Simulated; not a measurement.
# AuY, PBE: a self-consistent calculation at fixed positions

Program: an electronic-structure code (development build), plane waves with its own PAW datasets. The cell is a known structure type with other elements put in, then strained and with its atoms displaced. It was generated, and needn't be a real material.

## Input

Lengths are in Å, energies in eV and positions fractional. Keys for the starting density, mixing and convergence are left out.

```yaml
crystal:
  lattice:
    - [3.308409, 0.045711, -0.092341]
    - [0.045711, 3.440901, 0.005756]
    - [-0.092341, 0.005756, 3.512206]
  atoms:
    - { symbol: Au, position: [0.606123, 0.496716, 0.510652] }
    - { symbol: "Y", position: [0.99524, 0.046708, 0.991495] }
kpoints:
  mp_grid: { grid: [5, 5, 5], shift: [0.5, 0.5, 0.0] }
magnetization:
  spin_polarized: false
scf:
  occupations: { method: fermi_dirac }
  lower_state_search: "off"
hamiltonian:
  pseudopotentials: { kind: paw }
  xc: pbe
basis:
  ecutwfc: 420
```

## Result

- Free energy: -16998.8626 eV per cell, -8499.4313 eV per atom (its zero depends on the PAW datasets)
- Energy extrapolated to zero smearing: -16998.8370 eV per cell
- Valence electrons: 30
- k-points at the start of the run: 63
- Spin: not polarised

Electrons near each atom are the smooth valence density's integral over a sphere (radii in Å: Au 1.40, Y 1.40). The spheres may overlap, only waves up to 11 Å⁻¹ are summed, and the values aren't ionic charges.

| Atom | Electrons |
|---|---|
| Au 1 | 18.11 |
| Y 2 | 9.17 |

Long-wave Fourier components of the smooth valence density, as its integral over the cell times exp(-iG·r), in electrons:

| h k l | d, Å | Re | Im |
|---|---|---|---|
| 0 0 1 | 3.508 | -7.02 | 1.23 |
| 0 1 0 | 3.440 | -7.23 | -2.07 |
| 1 0 0 | 3.304 | -4.11 | 8.09 |
| 1 0 -1 | 2.473 | 11.9 | -5.49 |
| 0 1 1 | 2.462 | 13.4 | -1.40 |
| 0 1 -1 | 2.451 | 13.2 | -0.52 |
| 1 1 0 | 2.416 | 11.2 | -6.61 |
| 1 -1 0 | 2.351 | 10.4 | -4.50 |
| 1 0 1 | 2.343 | 10.3 | -5.66 |
| 1 1 -1 | 2.025 | -3.11 | 2.95 |
| 1 -1 -1 | 1.992 | -2.82 | 4.77 |
| 1 1 1 | 1.957 | -2.34 | 3.79 |
| 1 -1 1 | 1.917 | -2.20 | 5.36 |
| 0 0 2 | 1.754 | 7.44 | -0.53 |

This state isn't known to be the ground state.
